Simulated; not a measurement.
# Ca5Pt8Cr6, r2SCAN: a self-consistent calculation at fixed positions

Program: an electronic-structure code (development build), plane waves with its own PAW datasets. The system is an isolated atom, molecule or cluster in a periodic box.

## Input

Lengths are in Å, energies in eV and positions fractional. Keys for the starting density, mixing and convergence are left out.

```yaml
crystal:
  lattice:
    - [15.384232, 0.0, 0.0]
    - [0.0, 16.092973, 0.0]
    - [0.0, 0.0, 15.152369]
  atoms:
    - { symbol: Ca, position: [0.641504642, 0.443921904, 0.742660101] }
    - { symbol: Pt, position: [0.566185471, 0.36488886, 0.431840833] }
    - { symbol: Cr, position: [0.58543311, 0.242298868, 0.436400759], spin: 3 }
    - { symbol: Pt, position: [0.500726429, 0.408178436, 0.649975614] }
    - { symbol: Pt, position: [0.364449012, 0.391736356, 0.520753347] }
    - { symbol: Cr, position: [0.399315847, 0.34945373, 0.641722242], spin: 3 }
    - { symbol: Ca, position: [0.680269461, 0.397684873, 0.314249819] }
    - { symbol: Ca, position: [0.253461415, 0.39937644, 0.382028618] }
    - { symbol: Pt, position: [0.632147267, 0.53324121, 0.592515454] }
    - { symbol: Cr, position: [0.746538585, 0.592853455, 0.611400994], spin: 3 }
    - { symbol: Ca, position: [0.507613732, 0.500376178, 0.498631813] }
    - { symbol: Pt, position: [0.40169872, 0.582614248, 0.60008863] }
    - { symbol: Cr, position: [0.318440982, 0.604656954, 0.695189351], spin: 3 }
    - { symbol: Ca, position: [0.414875879, 0.757701132, 0.565559345] }
    - { symbol: Pt, position: [0.510201512, 0.663655491, 0.464949511] }
    - { symbol: Pt, position: [0.39122062, 0.511296609, 0.364768296] }
    - { symbol: Pt, position: [0.617354605, 0.532284427, 0.366487106] }
    - { symbol: Cr, position: [0.599345289, 0.654588875, 0.362905907], spin: 3 }
    - { symbol: Cr, position: [0.355990031, 0.551617354, 0.257339899], spin: 3 }
kpoints:
  mp_grid: { grid: [1, 1, 1], shift: [0.0, 0.0, 0.0] }
magnetization:
  spin_polarized: true
scf:
  occupations: { method: fermi_dirac }
hamiltonian:
  pseudopotentials: { kind: paw }
  xc: r2scan
basis:
  ecutwfc: 500
```

## Result

- Free energy: -129660.3654 eV per cell, -6824.2298 eV per atom (its zero depends on the PAW datasets)
- Energy extrapolated to zero smearing: -129660.1344 eV per cell
- Valence electrons: 278
- k-points at the start of the run: 1
- Spin: collinear

Electrons near each atom are the smooth valence density's integral over a sphere (radii in Å: Ca 1.40, Pt 1.40, Cr 1.40). The spheres may overlap, only waves up to 11 Å⁻¹ are summed, and the values aren't ionic charges. The spin moments are the program's own, from other spheres that don't overlap.

| Atom | Electrons | Spin moment, μB |
|---|---|---|
| Ca 1 | 8.49 | -0.03 |
| Pt 2 | 17.42 | 0.02 |
| Cr 3 | 13.74 | 3.09 |
| Pt 4 | 17.88 | -0.02 |
| Pt 5 | 17.30 | 0.02 |
| Cr 6 | 15.48 | -2.11 |
| Ca 7 | 8.65 | 0.06 |
| Ca 8 | 8.42 | -0.08 |
| Pt 9 | 17.38 | 0.04 |
| Cr 10 | 13.63 | 3.16 |
| Ca 11 | 9.18 | 0.03 |
| Pt 12 | 17.41 | 0.02 |
| Cr 13 | 13.88 | 2.96 |
| Ca 14 | 8.45 | 0.06 |
| Pt 15 | 17.28 | -0.02 |
| Pt 16 | 17.78 | -0.04 |
| Pt 17 | 17.45 | -0.01 |
| Cr 18 | 14.49 | 2.58 |
| Cr 19 | 14.57 | -2.62 |

Long-wave Fourier components of the smooth valence density, as its integral over the cell times exp(-iG·r), in electrons:

| h k l | d, Å | Re | Im |
|---|---|---|---|
| 0 1 0 | 16.093 | -202 | 0.20 |
| 1 0 0 | 15.384 | -193 | -2.04 |
| 0 0 1 | 15.152 | -190 | 0.14 |
| 1 1 0 | 11.120 | 136 | 5.59 |
| 1 -1 0 | 11.120 | 135 | 0.67 |
| 0 1 1 | 11.032 | 128 | 0.87 |
| 0 1 -1 | 11.032 | 133 | 3.12 |
| 1 0 1 | 10.795 | 145 | -1.10 |
| 1 0 -1 | 10.795 | 130 | -4.95 |
| 1 1 1 | 8.965 | -89.1 | -1.62 |
| 1 1 -1 | 8.965 | -81.1 | 0.52 |
| 1 -1 1 | 8.965 | -82.9 | 3.79 |
| 1 -1 -1 | 8.965 | -111 | 2.48 |
| 0 2 0 | 8.046 | 65.2 | -7.44 |

This state isn't known to be the ground state.
